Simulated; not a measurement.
# Sr2F2Zn2P2, BLYP: a self-consistent calculation at fixed positions

Program: an electronic-structure code (development build), plane waves with its own PAW datasets. The cell is strained, with displaced atoms. It was generated, and needn't be a real material.

## Input

Lengths are in Å, energies in eV and positions fractional. Keys for the starting density, mixing and convergence are left out.

```yaml
crystal:
  lattice:
    - [4.0163, 0.055651, 0.011018]
    - [0.055651, 4.29678, -0.050104]
    - [0.024628, -0.111994, 9.286222]
  atoms:
    - { symbol: Sr, position: [0.236836, 0.240659, 0.336055] }
    - { symbol: Sr, position: [0.72037, 0.746182, 0.67101] }
    - { symbol: F, position: [0.279264, 0.793563, 0.501812] }
    - { symbol: F, position: [0.764474, 0.223298, 0.516647] }
    - { symbol: Zn, position: [0.261994, 0.678723, 0.987991] }
    - { symbol: Zn, position: [0.762297, 0.242674, 0.00933] }
    - { symbol: P, position: [0.711492, 0.635375, 0.1713] }
    - { symbol: P, position: [0.266196, 0.260676, 0.830249] }
kpoints:
  mp_grid: { grid: [5, 4, 2], shift: [0.5, 0.5, 0.5] }
magnetization:
  spin_polarized: false
scf:
  occupations: { method: fermi_dirac, width: 0.0675 }
  lower_state_search: "off"
hamiltonian:
  pseudopotentials: { kind: paw }
  xc: blyp
basis:
  ecutwfc: 420
```

## Result

- Free energy: -16920.3333 eV per cell, -2115.0417 eV per atom (its zero depends on the PAW datasets)
- Energy extrapolated to zero smearing: -16920.3333 eV per cell
- Valence electrons: 68
- k-points at the start of the run: 20
- Spin: not polarised

Electrons near each atom are the smooth valence density's integral over a sphere (radii in Å: Sr 1.40, F 0.96, Zn 1.40, P 1.39). The spheres may overlap, only waves up to 11 Å⁻¹ are summed, and the values aren't ionic charges.

| Atom | Electrons |
|---|---|
| Sr 1 | 7.99 |
| Sr 2 | 8.01 |
| F 3 | 6.71 |
| F 4 | 6.70 |
| Zn 5 | 11.31 |
| Zn 6 | 11.34 |
| P 7 | 4.57 |
| P 8 | 4.52 |

Long-wave Fourier components of the smooth valence density, as its integral over the cell times exp(-iG·r), in electrons:

| h k l | d, Å | Re | Im |
|---|---|---|---|
| 0 0 1 | 9.284 | 4.60 | 1.16 |
| 0 0 2 | 4.642 | 22.1 | -0.84 |
| 0 1 0 | 4.295 | -3.17 | -1.90 |
| 1 0 0 | 4.015 | -2.22 | -0.05 |
| 0 1 -1 | 3.934 | -0.97 | -1.91 |
| 0 1 1 | 3.863 | -14.0 | -0.04 |
| 1 0 1 | 3.693 | -4.12 | -0.89 |
| 1 0 -1 | 3.678 | 4.93 | 1.22 |
| 0 1 -2 | 3.191 | -8.42 | -1.59 |
| 0 1 2 | 3.116 | 7.99 | -0.51 |
| 0 0 3 | 3.095 | 11.4 | 1.79 |
| 1 0 2 | 3.046 | 14.6 | 0.67 |
| 1 0 -2 | 3.028 | -14.3 | -1.37 |
| 1 1 0 | 2.973 | 14.9 | -2.04 |

This state isn't known to be the ground state.
